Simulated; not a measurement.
# Na2RuC2O6, a composed functional: a self-consistent calculation at fixed positions

Program: an electronic-structure code (development build), plane waves with its own PAW datasets. The cell is a known structure type with other elements put in, then strained and with its atoms displaced. It was generated, and needn't be a real material.

## Input

Lengths are in Å, energies in eV and positions fractional. Keys for the starting density, mixing and convergence are left out.

```yaml
crystal:
  lattice:
    - [4.881255, -0.008083, 0.02512]
    - [-2.447627, 4.241745, -0.013366]
    - [-2.415163, 1.415576, 5.405152]
  atoms:
    - { symbol: Na, position: [0.19397, 0.80372, 0.588734] }
    - { symbol: Na, position: [0.803341, 0.197038, 0.410223] }
    - { symbol: Ru, position: [0.998281, 0.003789, 0.0043] }
    - { symbol: C, position: [0.409488, 0.5873, 0.236455] }
    - { symbol: C, position: [0.58924, 0.407155, 0.766698] }
    - { symbol: O, position: [0.711653, 0.68176, 0.221016] }
    - { symbol: O, position: [0.318984, 0.790517, 0.226631] }
    - { symbol: O, position: [0.206263, 0.292153, 0.229137] }
    - { symbol: O, position: [0.310499, 0.321592, 0.769235] }
    - { symbol: O, position: [0.686316, 0.204767, 0.770986] }
    - { symbol: O, position: [0.790313, 0.712084, 0.767039] }
kpoints:
  mp_grid: { grid: [5, 5, 4], shift: [0.0, 0.0, 0.0] }
magnetization:
  spin_polarized: false
scf:
  occupations: { method: gaussian, width: 0.0677 }
  lower_state_search: "off"
hamiltonian:
  pseudopotentials: { kind: paw }
  xc:
    exchange: { pbe: { weight: 1.0, kappa: 1.221, mu: 0.2512 } }
    correlation: lyp
basis:
  ecutwfc: 420
```

## Result

- Free energy: -12829.2279 eV per cell, -1166.2934 eV per atom (its zero depends on the PAW datasets)
- Energy extrapolated to zero smearing: -12829.2279 eV per cell
- Valence electrons: 78
- k-points at the start of the run: 51
- Spin: not polarised

Electrons near each atom are the smooth valence density's integral over a sphere (radii in Å: Na 1.40, Ru 1.40, C 1.06, O 0.95). The spheres may overlap, only waves up to 11 Å⁻¹ are summed, and the values aren't ionic charges.

| Atom | Electrons |
|---|---|
| Na 1 | 8.36 |
| Na 2 | 8.37 |
| Ru 3 | 15.71 |
| C 4 | 5.95 |
| C 5 | 6.22 |
| O 6 | 5.99 |
| O 7 | 6.07 |
| O 8 | 6.05 |
| O 9 | 6.14 |
| O 10 | 6.05 |
| O 11 | 6.00 |

Long-wave Fourier components of the smooth valence density, as its integral over the cell times exp(-iG·r), in electrons:

| h k l | d, Å | Re | Im |
|---|---|---|---|
| 0 0 1 | 5.418 | 5.13 | -0.32 |
| 0 1 0 | 4.101 | 8.14 | -0.23 |
| 1 0 0 | 4.097 | 7.83 | 0.50 |
| 1 -1 -1 | 4.090 | 8.11 | 0.60 |
| 1 -1 0 | 3.770 | 11.0 | 0.17 |
| 0 1 1 | 3.757 | 10.6 | -0.16 |
| 1 0 -1 | 3.735 | 10.8 | 1.15 |
| 1 0 1 | 2.941 | 1.16 | -0.55 |
| 0 1 -1 | 2.933 | 1.72 | 0.00 |
| 1 -1 -2 | 2.919 | 1.71 | 1.43 |
| 0 0 2 | 2.709 | -13.5 | -1.17 |
| 1 -1 1 | 2.590 | 29.0 | 0.35 |
| 0 1 2 | 2.579 | 29.4 | -0.33 |
| 1 0 -2 | 2.565 | 28.7 | 0.47 |

This state isn't known to be the ground state.
